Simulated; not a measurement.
# Ni5Cl, r2SCAN: a self-consistent calculation at fixed positions

Program: an electronic-structure code (development build), plane waves with its own PAW datasets. The cell is a known structure type with other elements put in, then strained and with its atoms displaced. It was generated, and needn't be a real material.

## Input

Lengths are in Å, energies in eV and positions fractional. Keys for the starting density, mixing and convergence are left out.

```yaml
crystal:
  lattice:
    - [2.379541, 4.197019, 0.022333]
    - [-2.455511, 4.240881, 0.072622]
    - [-0.040129, 0.043747, 3.899566]
  atoms:
    - { symbol: Ni, position: [0.316675, 0.325889, 0.968436] }
    - { symbol: Ni, position: [0.668961, 0.758695, 0.044996] }
    - { symbol: Ni, position: [0.463268, 0.476492, 0.553229] }
    - { symbol: Ni, position: [0.460204, 0.057577, 0.485988] }
    - { symbol: Ni, position: [0.073916, 0.493245, 0.409991] }
    - { symbol: Cl, position: [0.008042, 0.003189, 0.993501] }
kpoints:
  mp_grid: { grid: [4, 4, 5], shift: [0.0, 0.5, 0.5] }
magnetization:
  spin_polarized: false
scf:
  occupations: { method: gaussian, width: 0.2755 }
  lower_state_search: "off"
hamiltonian:
  pseudopotentials: { kind: paw }
  xc: r2scan
basis:
  ecutwfc: 500
```

## Result

- Free energy: -30302.9117 eV per cell, -5050.4853 eV per atom (its zero depends on the PAW datasets)
- Energy extrapolated to zero smearing: -30302.7061 eV per cell
- Valence electrons: 97
- k-points at the start of the run: 40
- Spin: not polarised

Electrons near each atom are the smooth valence density's integral over a sphere (radii in Å: Ni 1.38, Cl 1.28). The spheres may overlap, only waves up to 11 Å⁻¹ are summed, and the values aren't ionic charges.

| Atom | Electrons |
|---|---|
| Ni 1 | 18.48 |
| Ni 2 | 17.70 |
| Ni 3 | 18.46 |
| Ni 4 | 18.44 |
| Ni 5 | 18.82 |
| Cl 6 | 6.17 |

Long-wave Fourier components of the smooth valence density, as its integral over the cell times exp(-iG·r), in electrons:

| h k l | d, Å | Re | Im |
|---|---|---|---|
| 0 1 0 | 4.226 | -17.6 | -6.90 |
| 1 1 0 | 4.218 | -33.7 | 18.8 |
| 1 0 0 | 4.162 | -25.0 | -15.1 |
| 0 0 1 | 3.898 | -8.18 | -5.54 |
| 0 1 1 | 2.908 | 15.3 | 8.70 |
| 1 1 1 | 2.895 | -6.90 | 7.14 |
| 1 0 -1 | 2.855 | 3.53 | 18.9 |
| 1 0 1 | 2.836 | 9.84 | 1.74 |
| 1 1 -1 | 2.832 | -2.42 | -19.9 |
| 0 1 -1 | 2.825 | 3.15 | 7.70 |
| 1 2 0 | 2.449 | 9.18 | -14.2 |
| 1 -1 0 | 2.417 | 16.3 | 7.08 |
| 2 1 0 | 2.412 | 18.5 | -0.13 |
| 0 2 0 | 2.113 | 14.0 | 6.94 |

This state isn't known to be the ground state.
